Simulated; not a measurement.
# O7SrNb2Li2, r2SCAN +U: a self-consistent calculation at fixed positions

Program: an electronic-structure code (development build), plane waves with its own PAW datasets. The cell matches entry 7221012 of the Crystallography Open Database, at 1.016 times its volume per atom.

## Input

Lengths are in Å, energies in eV and positions fractional. Keys for the starting density, mixing and convergence are left out.

```yaml
crystal:
  lattice:
    - [0.0, 2.81525556, 9.05246422]
    - [2.81153626, 0.0, 9.05246422]
    - [2.81153626, 2.81525556, 0.0]
  atoms:
    - { symbol: O, position: [0.2855, 0.2855, 0.7145] }
    - { symbol: O, position: [0.7145, 0.7145, 0.2855] }
    - { symbol: Sr, position: [0.0, 0.0, 0.0] }
    - { symbol: O, position: [0.5, 0.5, 0.5] }
    - { symbol: Nb, position: [0.38456, 0.38456, 0.61544] }
    - { symbol: Nb, position: [0.61544, 0.61544, 0.38456] }
    - { symbol: Li, position: [0.25, 0.25, 0.25] }
    - { symbol: Li, position: [0.75, 0.75, 0.75] }
    - { symbol: O, position: [0.1073, 0.1073, 0.3927] }
    - { symbol: O, position: [0.3927, 0.3927, 0.1073] }
    - { symbol: O, position: [0.8927, 0.8927, 0.6073] }
    - { symbol: O, position: [0.6073, 0.6073, 0.8927] }
kpoints:
  mp_grid: { grid: [5, 5, 5], shift: [0.5, 0.5, 0.0] }
magnetization:
  spin_polarized: false
scf:
  occupations: { method: cold, width: 0.1632 }
  lower_state_search: "off"
hamiltonian:
  pseudopotentials: { kind: paw }
  xc: r2scan
  hubbard:
    projectors: all-electron-ortho-atomic
    sites: [{ species: Nb, l: d, u_eff: 2.93 }]
basis:
  ecutwfc: 500
```

## Result

- Free energy: -17083.1550 eV per cell, -1423.5963 eV per atom (its zero depends on the PAW datasets)
- Energy extrapolated to zero smearing: -17083.1550 eV per cell
- Valence electrons: 84
- k-points at the start of the run: 27
- Spin: not polarised

Electrons near each atom are the smooth valence density's integral over a sphere (radii in Å: O 0.95, Sr 1.40, Nb 1.40, Li 1.40). The spheres may overlap, only waves up to 11 Å⁻¹ are summed, and the values aren't ionic charges.

| Atom | Electrons |
|---|---|
| O 1 | 5.85 |
| O 2 | 5.85 |
| Sr 3 | 8.02 |
| O 4 | 5.79 |
| Nb 5 | 12.17 |
| Nb 6 | 12.17 |
| Li 7 | 3.08 |
| Li 8 | 3.08 |
| O 9 | 5.82 |
| O 10 | 5.82 |
| O 11 | 5.82 |
| O 12 | 5.82 |

Eigenvalues of the Hubbard occupation matrices (for one spin):

- Nb 5 4d: 0.24 0.28 0.28 0.34 0.36
- Nb 6 4d: 0.24 0.28 0.28 0.34 0.36

Long-wave Fourier components of the smooth valence density, as the integral over the cell of the density times exp(-iG·r), in electrons:

| h k l | d, Å | Re | Im |
|---|---|---|---|
| 1 1 0 | 9.053 | 6.71 | 0.00 |
| 2 2 0 | 4.526 | -13.8 | 0.00 |
| 0 0 1 | 3.886 | -13.8 | 0.00 |
| 0 1 0 | 3.886 | -13.8 | 0.00 |
| 1 0 0 | 3.886 | -13.8 | 0.00 |
| 1 1 1 | 3.886 | -13.8 | 0.00 |
| 1 1 -1 | 3.322 | 14.6 | 0.00 |
| 1 2 0 | 3.322 | 14.6 | 0.00 |
| 2 1 0 | 3.322 | 14.6 | 0.00 |
| 2 2 1 | 3.322 | 14.6 | 0.00 |
| 3 3 0 | 3.018 | -12.5 | 0.00 |
| 1 0 1 | 2.815 | 8.63 | 0.00 |
| 0 1 1 | 2.812 | 8.61 | 0.00 |
| 0 1 -1 | 2.688 | 1.77 | 0.00 |

This state isn't known to be the ground state.
